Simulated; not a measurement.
# Mg3Tb, r2SCAN: a self-consistent calculation at fixed positions

Program: an electronic-structure code (development build), plane waves with its own PAW datasets. The cell is a known structure type with other elements put in, at an estimated volume. It was generated, and needn't be a real material.

## Input

Lengths are in Å, energies in eV and positions fractional. Keys for the starting density, mixing and convergence are left out.

```yaml
crystal:
  lattice:
    - [0.0, 3.714324, 3.714324]
    - [3.714324, 0.0, 3.714324]
    - [3.714324, 3.714324, 0.0]
  atoms:
    - { symbol: Mg, position: [0.25, 0.25, 0.25] }
    - { symbol: Mg, position: [0.75, 0.75, 0.75] }
    - { symbol: Mg, position: [0.5, 0.5, 0.5] }
    - { symbol: Tb, position: [0.0, 0.0, 0.0] }
kpoints:
  mp_grid: { grid: [4, 4, 4], shift: [0.0, 0.0, 0.0] }
magnetization:
  spin_polarized: false
scf:
  occupations: { method: fermi_dirac }
  lower_state_search: "off"
hamiltonian:
  pseudopotentials: { kind: paw }
  xc: r2scan
basis:
  ecutwfc: 500
```

## Result

- Free energy: -15730.4539 eV per cell, -3932.6135 eV per atom (its zero depends on the PAW datasets)
- Energy extrapolated to zero smearing: -15730.3559 eV per cell
- Valence electrons: 49
- k-points at the start of the run: 8
- Spin: not polarised

Electrons near each atom are the smooth valence density's integral over a sphere (radii in Å: Mg 1.40, Tb 1.40). The spheres may overlap, only waves up to 11 Å⁻¹ are summed, and the values aren't ionic charges.

| Atom | Electrons |
|---|---|
| Mg 1 | 8.92 |
| Mg 2 | 8.92 |
| Mg 3 | 8.84 |
| Tb 4 | 16.82 |

Long-wave Fourier components of the smooth valence density, as its integral over the cell times exp(-iG·r), in electrons:

| h k l | d, Å | Re | Im |
|---|---|---|---|
| 0 0 1 | 4.289 | 6.19 | 0.00 |
| 0 1 0 | 4.289 | 6.19 | 0.00 |
| 1 0 0 | 4.289 | 6.19 | 0.00 |
| 1 1 1 | 4.289 | 6.19 | 0.00 |
| 0 1 1 | 3.714 | 5.56 | 0.00 |
| 1 0 1 | 3.714 | 5.56 | 0.00 |
| 1 1 0 | 3.714 | 5.56 | 0.00 |
| 0 1 -1 | 2.626 | 30.2 | 0.00 |
| 1 0 -1 | 2.626 | 30.2 | 0.00 |
| 1 1 2 | 2.626 | 30.2 | 0.00 |
| 1 2 1 | 2.626 | 30.2 | 0.00 |
| 1 -1 0 | 2.626 | 30.2 | 0.00 |
| 2 1 1 | 2.626 | 30.2 | 0.00 |
| 0 1 2 | 2.240 | 2.83 | 0.00 |

A later search on this cell and these settings reached a state 112 meV per atom lower, so the state above isn't the ground state.
